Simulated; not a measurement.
# Te4Au2Br2, PBE: a self-consistent calculation at fixed positions

Program: an electronic-structure code (development build), plane waves with its own PAW datasets. The cell is a known structure type with other elements put in, then strained and with its atoms displaced. It was generated, and needn't be a real material.

## Input

Lengths are in Å, energies in eV and positions fractional. Keys for the starting density, mixing and convergence are left out.

```yaml
crystal:
  lattice:
    - [4.135367, -0.0019, 0.012613]
    - [2.070488, -6.175963, -0.039854]
    - [-0.027526, -0.06825, -9.024486]
  atoms:
    - { symbol: Te, position: [0.579814, 0.771231, 0.937687] }
    - { symbol: Te, position: [0.42018, 0.203186, 0.457981] }
    - { symbol: Te, position: [0.355936, 0.260869, 0.051435] }
    - { symbol: Te, position: [0.615725, 0.753797, 0.582283] }
    - { symbol: Au, position: [0.043442, 0.857388, 0.755235] }
    - { symbol: Au, position: [0.860343, 0.176364, 0.263664] }
    - { symbol: Br, position: [0.831602, 0.303123, 0.749027] }
    - { symbol: Br, position: [0.160127, 0.692314, 0.265642] }
kpoints:
  mp_grid: { grid: [5, 3, 2], shift: [0.5, 0.5, 0.0] }
magnetization:
  spin_polarized: false
scf:
  occupations: { method: fermi_dirac }
  lower_state_search: "off"
hamiltonian:
  pseudopotentials: { kind: paw }
  xc: pbe
basis:
  ecutwfc: 420
```

## Result

- Free energy: -59785.4138 eV per cell, -7473.1767 eV per atom (its zero depends on the PAW datasets)
- Energy extrapolated to zero smearing: -59785.3907 eV per cell
- Valence electrons: 116
- k-points at the start of the run: 16
- Spin: not polarised

Electrons near each atom are the smooth valence density's integral over a sphere (radii in Å: Te 1.40, Au 1.40, Br 1.40). The spheres may overlap, only waves up to 11 Å⁻¹ are summed, and the values aren't ionic charges.

| Atom | Electrons |
|---|---|
| Te 1 | 13.97 |
| Te 2 | 14.02 |
| Te 3 | 13.88 |
| Te 4 | 14.01 |
| Au 5 | 17.96 |
| Au 6 | 17.84 |
| Br 7 | 6.04 |
| Br 8 | 5.98 |

Long-wave Fourier components of the smooth valence density, as the integral over the cell of the density times exp(-iG·r), in electrons:

| h k l | d, Å | Re | Im |
|---|---|---|---|
| 0 0 1 | 9.024 | -1.04 | 4.43 |
| 0 1 0 | 6.175 | 19.2 | -1.46 |
| 0 1 1 | 5.132 | -38.5 | 4.61 |
| 0 1 -1 | 5.060 | 32.0 | -1.59 |
| 0 0 2 | 4.512 | -4.33 | 1.40 |
| 1 1 0 | 3.922 | -0.46 | 3.36 |
| 1 0 0 | 3.920 | -8.38 | 5.77 |
| 0 1 2 | 3.669 | -7.39 | 1.15 |
| 0 1 -2 | 3.617 | -9.46 | -7.09 |
| 1 0 -1 | 3.610 | 2.53 | -6.37 |
| 1 1 -1 | 3.599 | -6.94 | 2.04 |
| 1 1 1 | 3.596 | 5.59 | -4.76 |
| 1 0 1 | 3.582 | -1.40 | -3.89 |
| 0 2 0 | 3.087 | -50.7 | 0.99 |

This state isn't known to be the ground state.
